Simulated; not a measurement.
# Bi4I4F4, BLYP: a self-consistent calculation at fixed positions

Program: an electronic-structure code (development build), plane waves with its own PAW datasets. The cell is a known structure type with other elements put in, then strained and with its atoms displaced. It was generated, and needn't be a real material.

## Input

Lengths are in Å, energies in eV and positions fractional. Keys for the starting density, mixing and convergence are left out.

```yaml
crystal:
  lattice:
    - [8.210451, -0.061482, 0.00135]
    - [-0.073763, 9.616283, 0.055482]
    - [0.000661, 0.02263, 4.06948]
  atoms:
    - { symbol: Bi, position: [0.128787, 0.129594, 0.273882] }
    - { symbol: Bi, position: [0.89821, 0.873963, 0.749673] }
    - { symbol: Bi, position: [0.636587, 0.405597, 0.311854] }
    - { symbol: Bi, position: [0.360428, 0.633569, 0.792861] }
    - { symbol: I, position: [0.421957, 0.791884, 0.200246] }
    - { symbol: I, position: [0.552819, 0.20166, 0.754592] }
    - { symbol: I, position: [0.984177, 0.699509, 0.262976] }
    - { symbol: I, position: [0.007845, 0.302613, 0.809267] }
    - { symbol: F, position: [0.79703, 0.056851, 0.200877] }
    - { symbol: F, position: [0.203804, 0.954665, 0.644977] }
    - { symbol: F, position: [0.343922, 0.475417, 0.281282] }
    - { symbol: F, position: [0.687367, 0.552307, 0.753305] }
kpoints:
  mp_grid: { grid: [3, 2, 5], shift: [0.5, 0.0, 0.0] }
magnetization:
  spin_polarized: false
scf:
  occupations: { method: fermi_dirac }
  lower_state_search: "off"
hamiltonian:
  pseudopotentials: { kind: paw }
  xc: blyp
basis:
  ecutwfc: 420
```

## Result

- Free energy: -83061.3165 eV per cell, -6921.7764 eV per atom (its zero depends on the PAW datasets)
- Energy extrapolated to zero smearing: -83061.1889 eV per cell
- Valence electrons: 156
- k-points at the start of the run: 16
- Spin: not polarised

Electrons near each atom are the smooth valence density's integral over a sphere (radii in Å: Bi 1.40, I 1.40, F 0.96). The spheres may overlap, only waves up to 11 Å⁻¹ are summed, and the values aren't ionic charges.

| Atom | Electrons |
|---|---|
| Bi 1 | 12.73 |
| Bi 2 | 12.74 |
| Bi 3 | 12.65 |
| Bi 4 | 13.05 |
| I 5 | 15.43 |
| I 6 | 15.14 |
| I 7 | 15.22 |
| I 8 | 15.19 |
| F 9 | 6.62 |
| F 10 | 6.66 |
| F 11 | 6.66 |
| F 12 | 6.66 |

Long-wave Fourier components of the smooth valence density, as its integral over the cell times exp(-iG·r), in electrons:

| h k l | d, Å | Re | Im |
|---|---|---|---|
| 0 1 0 | 9.615 | -2.92 | 3.24 |
| 1 0 0 | 8.210 | 2.83 | -2.75 |
| 1 -1 0 | 6.291 | 6.97 | -3.18 |
| 1 1 0 | 6.197 | 28.8 | -3.54 |
| 0 2 0 | 4.808 | -20.7 | -4.19 |
| 1 -2 0 | 4.176 | 4.65 | 1.25 |
| 1 2 0 | 4.121 | -14.9 | 7.64 |
| 2 0 0 | 4.105 | 23.4 | 4.95 |
| 0 0 1 | 4.069 | 2.11 | -0.50 |
| 2 -1 0 | 3.796 | 39.4 | 1.53 |
| 0 1 1 | 3.763 | 11.8 | 3.00 |
| 2 1 0 | 3.755 | -43.6 | -1.68 |
| 0 1 -1 | 3.732 | -12.8 | 0.35 |
| 1 0 1 | 3.647 | -6.86 | 0.56 |

This state isn't known to be the ground state.
